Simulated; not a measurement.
# Au4Sb6, HSE06: a self-consistent calculation at fixed positions

Program: an electronic-structure code (development build), plane waves with its own PAW datasets. The cell is a known structure type with other elements put in, then strained and with its atoms displaced. It was generated, and needn't be a real material.

## Input

Lengths are in Å, energies in eV and positions fractional. Keys for the starting density, mixing and convergence are left out.

```yaml
crystal:
  lattice:
    - [6.426543, 0.050581, -0.023082]
    - [3.150988, -7.702025, -0.115841]
    - [1.633765, -0.051355, -5.159372]
  atoms:
    - { symbol: Au, position: [0.100964, 0.80705, 0.026818] }
    - { symbol: Au, position: [0.902323, 0.241406, 0.980618] }
    - { symbol: Au, position: [0.465545, 0.526143, 0.513162] }
    - { symbol: Au, position: [0.998655, 0.491338, 0.476028] }
    - { symbol: Sb, position: [0.673798, 0.008996, 0.519907] }
    - { symbol: Sb, position: [0.324836, 0.997354, 0.499734] }
    - { symbol: Sb, position: [0.561951, 0.273935, 0.812777] }
    - { symbol: Sb, position: [0.192382, 0.249457, 0.188536] }
    - { symbol: Sb, position: [0.448882, 0.736731, 0.145286] }
    - { symbol: Sb, position: [0.761222, 0.75916, 0.830066] }
kpoints:
  mp_grid: { grid: [2, 2, 2], shift: [0, 0, 0] }
magnetization:
  spin_polarized: false
scf:
  occupations: { method: fermi_dirac }
hamiltonian:
  pseudopotentials: { kind: paw }
  xc: hse06
basis:
  ecutwfc: 420
```

## Result

The hybrid ran on the mesh above. Its free energy and density were then corrected to a 3×3×4 mesh, by adding the change that a PBE run showed between the two meshes.

- Free energy: -91535.1434 eV per cell, -9153.5143 eV per atom (its zero depends on the PAW datasets)
- Valence electrons: 166
- k-points at the start of the run: 8
- Spin: not polarised

Electrons near each atom are the smooth valence density's integral over a sphere (radii in Å: Au 1.40, Sb 1.40). The spheres may overlap, only waves up to 11 Å⁻¹ are summed, and the values aren't ionic charges.

| Atom | Electrons |
|---|---|
| Au 1 | 17.94 |
| Au 2 | 17.98 |
| Au 3 | 18.00 |
| Au 4 | 17.91 |
| Sb 5 | 13.60 |
| Sb 6 | 13.51 |
| Sb 7 | 13.42 |
| Sb 8 | 13.53 |
| Sb 9 | 13.77 |
| Sb 10 | 13.62 |

Long-wave Fourier components of the smooth valence density, as its integral over the cell times exp(-iG·r), in electrons:

| h k l | d, Å | Re | Im |
|---|---|---|---|
| 0 1 0 | 7.725 | -2.97 | 0.38 |
| 1 0 0 | 5.734 | -2.53 | -2.17 |
| 1 1 0 | 5.644 | 0.58 | -7.59 |
| 0 0 1 | 5.152 | -1.78 | 0.64 |
| 1 1 1 | 4.517 | 5.74 | -3.33 |
| 1 0 1 | 4.502 | -4.62 | -4.93 |
| 0 1 1 | 4.339 | 14.8 | 2.94 |
| 0 1 -1 | 4.236 | 9.22 | 0.21 |
| 1 -1 0 | 3.986 | -7.28 | 7.73 |
| 1 2 0 | 3.896 | -10.2 | 5.66 |
| 0 2 0 | 3.862 | -17.7 | 6.44 |
| 1 2 1 | 3.488 | 30.1 | -2.41 |
| 1 -1 1 | 3.467 | 20.8 | -1.21 |
| 1 0 -1 | 3.394 | 47.9 | 11.0 |

This state isn't known to be the ground state.
